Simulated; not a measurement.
# Bi8Rh2, r2SCAN: a self-consistent calculation at fixed positions

Program: an electronic-structure code (development build), plane waves with its own PAW datasets. The cell is a known structure type with other elements put in, at an estimated volume. It was generated, and needn't be a real material.

## Input

Lengths are in Å, energies in eV and positions fractional. Keys for the starting density, mixing and convergence are left out.

```yaml
crystal:
  lattice:
    - [0.0, 5.231616, 0.0]
    - [6.065585, -2.615808, 0.0]
    - [-1.615524, 2.615808, -9.123974]
  atoms:
    - { symbol: Bi, position: [0.40451, 0.25814, 0.44912] }
    - { symbol: Bi, position: [0.59549, 0.74186, 0.55088] }
    - { symbol: Bi, position: [0.15147, 0.26137, 0.95843] }
    - { symbol: Bi, position: [0.84853, 0.73863, 0.04157] }
    - { symbol: Bi, position: [0.12513, 0.92911, 0.67885] }
    - { symbol: Bi, position: [0.87487, 0.07089, 0.32115] }
    - { symbol: Bi, position: [0.55169, 0.21847, 0.11509] }
    - { symbol: Bi, position: [0.44831, 0.78153, 0.88491] }
    - { symbol: Rh, position: [0.18161, 0.65051, 0.28729] }
    - { symbol: Rh, position: [0.81839, 0.34949, 0.71271] }
kpoints:
  mp_grid: { grid: [4, 3, 2], shift: [0.5, 0.0, 0.5] }
magnetization:
  spin_polarized: false
scf:
  occupations: { method: fermi_dirac, width: 0.0139 }
  lower_state_search: "off"
hamiltonian:
  pseudopotentials: { kind: paw }
  xc: r2scan
basis:
  ecutwfc: 500
```

## Result

- Free energy: -112110.6322 eV per cell, -11211.0632 eV per atom (its zero depends on the PAW datasets)
- Energy extrapolated to zero smearing: -112110.6284 eV per cell
- Valence electrons: 154
- k-points at the start of the run: 12
- Spin: not polarised

Electrons near each atom are the smooth valence density's integral over a sphere (radii in Å: Bi 1.40, Rh 1.40). The spheres may overlap, only waves up to 11 Å⁻¹ are summed, and the values aren't ionic charges.

| Atom | Electrons |
|---|---|
| Bi 1 | 12.87 |
| Bi 2 | 12.87 |
| Bi 3 | 12.83 |
| Bi 4 | 12.83 |
| Bi 5 | 12.85 |
| Bi 6 | 12.85 |
| Bi 7 | 12.86 |
| Bi 8 | 12.86 |
| Rh 9 | 15.81 |
| Rh 10 | 15.81 |

Long-wave Fourier components of the smooth valence density, as its integral over the cell times exp(-iG·r), in electrons:

| h k l | d, Å | Re | Im |
|---|---|---|---|
| 0 0 1 | 9.124 | 1.73 | 0.00 |
| 0 1 0 | 5.973 | 6.62 | 0.00 |
| 0 1 -1 | 5.452 | 0.69 | 0.00 |
| 1 0 0 | 4.717 | 0.77 | 0.00 |
| 1 -1 1 | 4.717 | 0.76 | 0.00 |
| 0 1 1 | 4.640 | -4.39 | 0.00 |
| 0 0 2 | 4.562 | 1.02 | 0.00 |
| 1 0 1 | 4.557 | -0.51 | 0.00 |
| 1 -1 0 | 4.557 | -0.49 | 0.00 |
| 0 1 -2 | 3.975 | 0.87 | 0.00 |
| 1 0 -1 | 3.899 | 9.17 | 0.00 |
| 1 -1 2 | 3.899 | 9.17 | 0.00 |
| 1 0 2 | 3.643 | -3.04 | 0.00 |
| 1 -1 -1 | 3.643 | -3.05 | 0.00 |

This state isn't known to be the ground state.
